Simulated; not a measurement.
# Br2Bi4O8Yb2Se, PBE: a self-consistent calculation at fixed positions

Program: an electronic-structure code (development build), plane waves with its own PAW datasets. The cell is a crystal's, with a point defect. It was generated, and needn't be a real material.

## Input

Lengths are in Å, energies in eV and positions fractional. Keys for the starting density, mixing and convergence are left out.

```yaml
crystal:
  lattice:
    - [7.785304, 0.041674, 0.04884]
    - [0.020837, 3.920704, -0.042252]
    - [3.949161, -0.076934, 9.011972]
  atoms:
    - { symbol: Br, position: [0.263357, 0.030824, 0.501684] }
    - { symbol: Br, position: [0.759357, 0.988594, 0.494693] }
    - { symbol: Bi, position: [0.407555, 0.48917, 0.71049] }
    - { symbol: Bi, position: [0.892868, 0.479115, 0.719797] }
    - { symbol: Bi, position: [0.102714, 0.484012, 0.288958] }
    - { symbol: Bi, position: [0.61068, 0.504341, 0.269882] }
    - { symbol: O, position: [0.317254, 0.999742, 0.852638] }
    - { symbol: O, position: [0.812904, 0.998917, 0.858312] }
    - { symbol: O, position: [0.064553, 0.503879, 0.8424] }
    - { symbol: O, position: [0.594646, 0.488999, 0.851842] }
    - { symbol: O, position: [0.185197, 0.005242, 0.156703] }
    - { symbol: O, position: [0.676923, 0.013316, 0.154346] }
    - { symbol: O, position: [0.421401, 0.496092, 0.152638] }
    - { symbol: O, position: [0.920516, 0.524499, 0.157596] }
    - { symbol: Yb, position: [0.005352, 0.003535, 0.989819], spin: 1.0 }
    - { symbol: Yb, position: [0.489603, 0.020277, 0.017038], spin: -1.0 }
    - { symbol: Se, position: [0.703118, 0.502096, 0.496766] }
kpoints:
  mp_grid: { grid: [3, 5, 2], shift: [0.0, 0.5, 0.0] }
magnetization:
  spin_polarized: true
scf:
  occupations: { method: fermi_dirac }
hamiltonian:
  pseudopotentials: { kind: paw }
  xc: pbe
total_charge: 1
basis:
  ecutwfc: 420
```

## Result

- Free energy: -92759.9053 eV per cell, -5456.4650 eV per atom (its zero depends on the PAW datasets)
- Energy extrapolated to zero smearing: -92759.7188 eV per cell
- Valence electrons: 185
- k-points at the start of the run: 16
- Spin: collinear
- Total spin moment of the cell: about 0.0 μB

Electrons near each atom are the smooth valence density's integral over a sphere (radii in Å: Br 1.40, Bi 1.40, O 0.95, Yb 1.40, Se 1.40). The spheres may overlap, only waves up to 11 Å⁻¹ are summed, and the values aren't ionic charges. The spin moments are the program's own, from other spheres that don't overlap.

| Atom | Electrons | Spin moment, μB |
|---|---|---|
| Br 1 | 6.04 | 0.00 |
| Br 2 | 7.10 | 0.00 |
| Bi 3 | 12.76 | 0.00 |
| Bi 4 | 12.80 | 0.00 |
| Bi 5 | 12.70 | 0.00 |
| Bi 6 | 12.88 | 0.00 |
| O 7 | 5.60 | 0.01 |
| O 8 | 5.61 | -0.01 |
| O 9 | 5.65 | 0.05 |
| O 10 | 5.62 | -0.04 |
| O 11 | 5.64 | -0.02 |
| O 12 | 5.66 | 0.00 |
| O 13 | 5.68 | -0.04 |
| O 14 | 5.63 | 0.02 |
| Yb 15 | 21.93 | 0.77 |
| Yb 16 | 22.01 | -0.80 |
| Se 17 | 16.39 | 0.00 |

Long-wave Fourier components of the smooth valence density, as its integral over the cell times exp(-iG·r), in electrons:

| h k l | d, Å | Re | Im |
|---|---|---|---|
| 0 0 1 | 8.985 | 33.5 | -2.11 |
| 1 0 1 | 7.176 | 3.10 | -10.5 |
| 1 0 0 | 7.110 | -4.58 | 14.1 |
| 1 0 2 | 4.777 | -5.20 | 19.4 |
| 1 0 -1 | 4.718 | 3.97 | -16.3 |
| 0 0 2 | 4.493 | 7.40 | -1.72 |
| 0 1 0 | 3.920 | -6.47 | -5.92 |
| 2 0 1 | 3.892 | 16.4 | 7.40 |
| 0 1 -1 | 3.622 | 47.4 | -1.04 |
| 2 0 2 | 3.588 | 25.4 | -6.65 |
| 0 1 1 | 3.564 | 49.4 | -2.70 |
| 2 0 0 | 3.555 | 25.9 | -5.09 |
| 1 1 0 | 3.460 | 1.54 | -13.2 |
| 1 1 1 | 3.442 | -1.14 | 15.7 |

This state isn't known to be the ground state.
